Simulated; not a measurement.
# Cu2Se4, B3LYP: a self-consistent calculation at fixed positions

Program: an electronic-structure code (development build), plane waves with its own PAW datasets. The cell matches entry 9009853 of the Crystallography Open Database, at 1.040 times its volume per atom.

## Input

Lengths are in Å, energies in eV and positions fractional. Keys for the starting density, mixing and convergence are left out.

```yaml
crystal:
  lattice:
    - [5.07129453, 0.0, 0.0]
    - [0.0, 6.26388467, 0.0]
    - [0.0, 0.0, 3.78953877]
  atoms:
    - { symbol: Cu, position: [0.0, 0.0, 0.0], spin: 1.0 }
    - { symbol: Cu, position: [0.5, 0.5, 0.5], spin: 1.0 }
    - { symbol: Se, position: [0.184, 0.385, 0.0] }
    - { symbol: Se, position: [0.816, 0.615, 0.0] }
    - { symbol: Se, position: [0.684, 0.115, 0.5] }
    - { symbol: Se, position: [0.316, 0.885, 0.5] }
kpoints:
  mp_grid: { grid: [2, 2, 3], shift: [0, 0, 0] }
magnetization:
  spin_polarized: true
scf:
  occupations: { method: fermi_dirac }
hamiltonian:
  pseudopotentials: { kind: paw }
  xc: b3lyp
basis:
  ecutwfc: 420
```

## Result

The hybrid ran on the mesh above. Its free energy and density were then corrected to a 4×3×5 mesh, by adding the change that a BLYP run showed between the two meshes.

- Free energy: -35181.4327 eV per cell, -5863.5721 eV per atom (its zero depends on the PAW datasets)
- Valence electrons: 102
- k-points at the start of the run: 8
- Spin: collinear
- Total spin moment of the cell: about 0.1 μB

Electrons near each atom are the smooth valence density's integral over a sphere (radii in Å: Cu 1.40, Se 1.40). The spheres may overlap, only waves up to 11 Å⁻¹ are summed, and the values aren't ionic charges. The spin moments are the program's own, from other spheres that don't overlap.

| Atom | Electrons | Spin moment, μB |
|---|---|---|
| Cu 1 | 18.49 | 0.03 |
| Cu 2 | 18.49 | 0.03 |
| Se 3 | 15.02 | 0.01 |
| Se 4 | 15.02 | 0.01 |
| Se 5 | 15.02 | 0.01 |
| Se 6 | 15.02 | 0.01 |

Long-wave Fourier components of the smooth valence density, as its integral over the cell times exp(-iG·r), in electrons:

| h k l | d, Å | Re | Im |
|---|---|---|---|
| 1 1 0 | 3.942 | 17.1 | 0.00 |
| 1 -1 0 | 3.942 | 17.1 | 0.00 |
| 0 1 1 | 3.242 | -3.88 | 0.00 |
| 0 1 -1 | 3.242 | -3.88 | 0.00 |
| 0 2 0 | 3.132 | 35.4 | 0.00 |
| 1 0 1 | 3.036 | 47.0 | 0.00 |
| 1 0 -1 | 3.036 | 47.0 | 0.00 |
| 1 1 1 | 2.732 | -24.6 | 0.00 |
| 1 1 -1 | 2.732 | -24.6 | 0.00 |
| 1 -1 1 | 2.732 | 24.6 | 0.00 |
| 1 -1 -1 | 2.732 | 24.6 | 0.00 |
| 1 2 0 | 2.665 | 36.5 | 0.00 |
| 1 -2 0 | 2.665 | -36.5 | 0.00 |
| 2 0 0 | 2.536 | 0.59 | 0.00 |

This state isn't known to be the ground state.
